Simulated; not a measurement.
# Pt2H8Na4, RPBE: a self-consistent calculation at fixed positions

Program: an electronic-structure code (development build), plane waves with its own PAW datasets. The cell is a known structure type with other elements put in, at an estimated volume. It was generated, and needn't be a real material.

## Input

Lengths are in Å, energies in eV and positions fractional. Keys for the starting density, mixing and convergence are left out.

```yaml
crystal:
  lattice:
    - [5.070699, 0.0, 0.0]
    - [0.0, 5.070699, 0.0]
    - [0.0, 0.0, 7.392412]
  atoms:
    - { symbol: Pt, position: [0.0, 0.0, 0.0] }
    - { symbol: Pt, position: [0.5, 0.5, 0.5] }
    - { symbol: H, position: [0.2023, 0.2023, 0.0] }
    - { symbol: H, position: [0.2977, 0.7023, 0.5] }
    - { symbol: H, position: [0.7977, 0.7977, 0.0] }
    - { symbol: H, position: [0.7023, 0.2977, 0.5] }
    - { symbol: H, position: [0.0, 0.0, 0.1971] }
    - { symbol: H, position: [0.5, 0.5, 0.6971] }
    - { symbol: H, position: [0.5, 0.5, 0.3029] }
    - { symbol: H, position: [0.0, 0.0, 0.8029] }
    - { symbol: Na, position: [0.0, 0.5, 0.25] }
    - { symbol: Na, position: [0.0, 0.5, 0.75] }
    - { symbol: Na, position: [0.5, 0.0, 0.25] }
    - { symbol: Na, position: [0.5, 0.0, 0.75] }
kpoints:
  mp_grid: { grid: [4, 4, 3], shift: [0.5, 0.5, 0.0] }
magnetization:
  spin_polarized: false
scf:
  occupations: { method: methfessel_paxton, width: 0.1539 }
  lower_state_search: "off"
hamiltonian:
  pseudopotentials: { kind: paw }
  xc: rpbe
basis:
  ecutwfc: 420
```

## Result

- Free energy: -31159.3494 eV per cell, -2225.6678 eV per atom (its zero depends on the PAW datasets)
- Energy extrapolated to zero smearing: -31159.3494 eV per cell
- Valence electrons: 80
- k-points at the start of the run: 6
- Spin: not polarised

Electrons near each atom are the smooth valence density's integral over a sphere (radii in Å: Pt 1.40, H 0.66, Na 1.40). The spheres may overlap, only waves up to 11 Å⁻¹ are summed, and the values aren't ionic charges.

| Atom | Electrons |
|---|---|
| Pt 1 | 18.06 |
| Pt 2 | 18.06 |
| H 3 | 0.87 |
| H 4 | 0.87 |
| H 5 | 0.87 |
| H 6 | 0.87 |
| H 7 | 0.87 |
| H 8 | 0.87 |
| H 9 | 0.87 |
| H 10 | 0.87 |
| Na 11 | 8.23 |
| Na 12 | 8.23 |
| Na 13 | 8.23 |
| Na 14 | 8.23 |

Long-wave Fourier components of the smooth valence density, as its integral over the cell times exp(-iG·r), in electrons:

| h k l | d, Å | Re | Im |
|---|---|---|---|
| 0 1 1 | 4.181 | 29.7 | 0.00 |
| 0 1 -1 | 4.181 | 29.7 | 0.00 |
| 1 0 1 | 4.181 | 29.7 | 0.00 |
| 1 0 -1 | 4.181 | 29.7 | 0.00 |
| 0 0 2 | 3.696 | -2.45 | 0.00 |
| 1 1 0 | 3.586 | 0.26 | 0.00 |
| 1 -1 0 | 3.586 | 0.26 | 0.00 |
| 1 1 1 | 3.226 | -2.89 | 0.00 |
| 1 1 -1 | 3.226 | -2.89 | 0.00 |
| 1 -1 1 | 3.226 | 2.89 | 0.00 |
| 1 -1 -1 | 3.226 | 2.89 | 0.00 |
| 1 1 2 | 2.574 | 41.4 | 0.00 |
| 1 1 -2 | 2.574 | 41.4 | 0.00 |
| 1 -1 2 | 2.574 | 41.4 | 0.00 |

This state isn't known to be the ground state.
